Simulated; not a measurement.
# H16N8Na8, r2SCAN: a self-consistent calculation at fixed positions

Program: an electronic-structure code (development build), plane waves with its own PAW datasets. The cell is a slab in vacuum. It was generated, and needn't be a real material.

## Input

Lengths are in Å, energies in eV and positions fractional. Keys for the starting density, mixing and convergence are left out.

```yaml
crystal:
  lattice:
    - [5.987465, 0.0, 0.0]
    - [2.425711, 6.245561, 0.0]
    - [0.0, 0.0, 17.542813]
  atoms:
    - { symbol: H, position: [0.161019, 0.184687, 0.189235] }
    - { symbol: H, position: [0.837274, 0.579413, 0.491026] }
    - { symbol: H, position: [0.007331, 0.371564, 0.179579] }
    - { symbol: H, position: [0.657124, 0.795114, 0.479796] }
    - { symbol: H, position: [0.351211, 0.494378, 0.272586] }
    - { symbol: H, position: [0.99711, 0.915817, 0.568721] }
    - { symbol: H, position: [0.672086, 0.925495, 0.025288] }
    - { symbol: H, position: [0.324553, 0.331684, 0.32526] }
    - { symbol: H, position: [0.57011, 0.921019, 0.22045] }
    - { symbol: H, position: [0.22977, 0.348903, 0.521716] }
    - { symbol: H, position: [0.751061, 0.720236, 0.231523] }
    - { symbol: H, position: [0.424466, 0.143361, 0.530011] }
    - { symbol: H, position: [0.421363, 0.587423, 0.1365] }
    - { symbol: H, position: [0.062212, 0.007871, 0.442675] }
    - { symbol: H, position: [0.458456, 0.731404, 0.083694] }
    - { symbol: H, position: [0.09639, 0.148136, 0.38069] }
    - { symbol: "N", position: [0.04598, 0.243749, 0.160127] }
    - { symbol: "N", position: [0.662947, 0.65987, 0.460695] }
    - { symbol: "N", position: [0.736932, 0.031836, 0.028256] }
    - { symbol: "N", position: [0.392819, 0.445216, 0.320943] }
    - { symbol: "N", position: [0.712776, 0.842042, 0.249622] }
    - { symbol: "N", position: [0.388125, 0.26793, 0.547934] }
    - { symbol: "N", position: [0.368529, 0.6426, 0.090524] }
    - { symbol: "N", position: [0.028529, 0.061996, 0.388525] }
    - { symbol: Na, position: [0.801893, 0.373469, 0.048764] }
    - { symbol: Na, position: [0.457984, 0.774533, 0.345829] }
    - { symbol: Na, position: [0.992322, 0.889298, 0.13384] }
    - { symbol: Na, position: [0.637274, 0.333311, 0.43379] }
    - { symbol: Na, position: [0.31215, 0.305978, 0.064726] }
    - { symbol: Na, position: [0.973567, 0.716397, 0.355381] }
    - { symbol: Na, position: [0.791971, 0.167134, 0.274548] }
    - { symbol: Na, position: [0.424948, 0.6137, 0.575329] }
kpoints:
  mp_grid: { grid: [3, 3, 1], shift: [0.5, 0.5, 0.0] }
magnetization:
  spin_polarized: false
scf:
  occupations: { method: fermi_dirac, width: 0.1028 }
  lower_state_search: "off"
hamiltonian:
  pseudopotentials: { kind: paw }
  xc: r2scan
basis:
  ecutwfc: 500
```

## Result

- Free energy: -15240.5195 eV per cell, -476.2662 eV per atom (its zero depends on the PAW datasets)
- Energy extrapolated to zero smearing: -15240.3062 eV per cell
- Valence electrons: 128
- k-points at the start of the run: 5
- Spin: not polarised

Electrons near each atom are the smooth valence density's integral over a sphere (radii in Å: H 0.66, N 1.02, Na 1.40). The spheres may overlap, only waves up to 11 Å⁻¹ are summed, and the values aren't ionic charges.

| Atom | Electrons |
|---|---|
| H 1 | 1.42 |
| H 2 | 0.81 |
| H 3 | 1.31 |
| H 4 | 1.10 |
| H 5 | 1.20 |
| H 6 | 0.51 |
| H 7 | 1.16 |
| H 8 | 1.03 |
| H 9 | 1.06 |
| H 10 | 0.98 |
| H 11 | 1.43 |
| H 12 | 1.37 |
| H 13 | 1.25 |
| H 14 | 0.98 |
| H 15 | 1.13 |
| H 16 | 1.42 |
| N 17 | 5.62 |
| N 18 | 5.21 |
| N 19 | 4.87 |
| N 20 | 5.40 |
| N 21 | 5.52 |
| N 22 | 5.33 |
| N 23 | 5.44 |
| N 24 | 5.46 |
| Na 25 | 8.23 |
| Na 26 | 8.37 |
| Na 27 | 8.34 |
| Na 28 | 8.36 |
| Na 29 | 8.28 |
| Na 30 | 8.30 |
| Na 31 | 8.32 |
| Na 32 | 8.18 |

Long-wave Fourier components of the smooth valence density, as its integral over the cell times exp(-iG·r), in electrons:

| h k l | d, Å | Re | Im |
|---|---|---|---|
| 0 0 1 | 17.543 | -12.7 | -63.0 |
| 0 0 2 | 8.771 | 16.8 | -6.19 |
| 0 1 0 | 6.246 | -6.37 | -2.79 |
| 0 1 1 | 5.884 | 9.15 | -17.3 |
| 0 1 -1 | 5.884 | 6.70 | -5.76 |
| 0 0 3 | 5.848 | 11.2 | -20.7 |
| 1 0 0 | 5.581 | -8.20 | 10.3 |
| 1 0 1 | 5.319 | 26.4 | -8.23 |
| 1 0 -1 | 5.319 | 5.24 | 8.82 |
| 1 1 0 | 5.201 | 23.1 | 6.59 |
| 0 1 2 | 5.088 | -22.1 | -6.96 |
| 0 1 -2 | 5.088 | -5.10 | -12.4 |
| 1 1 1 | 4.987 | -2.94 | -5.86 |
| 1 1 -1 | 4.987 | -9.74 | 12.9 |

This state isn't known to be the ground state.
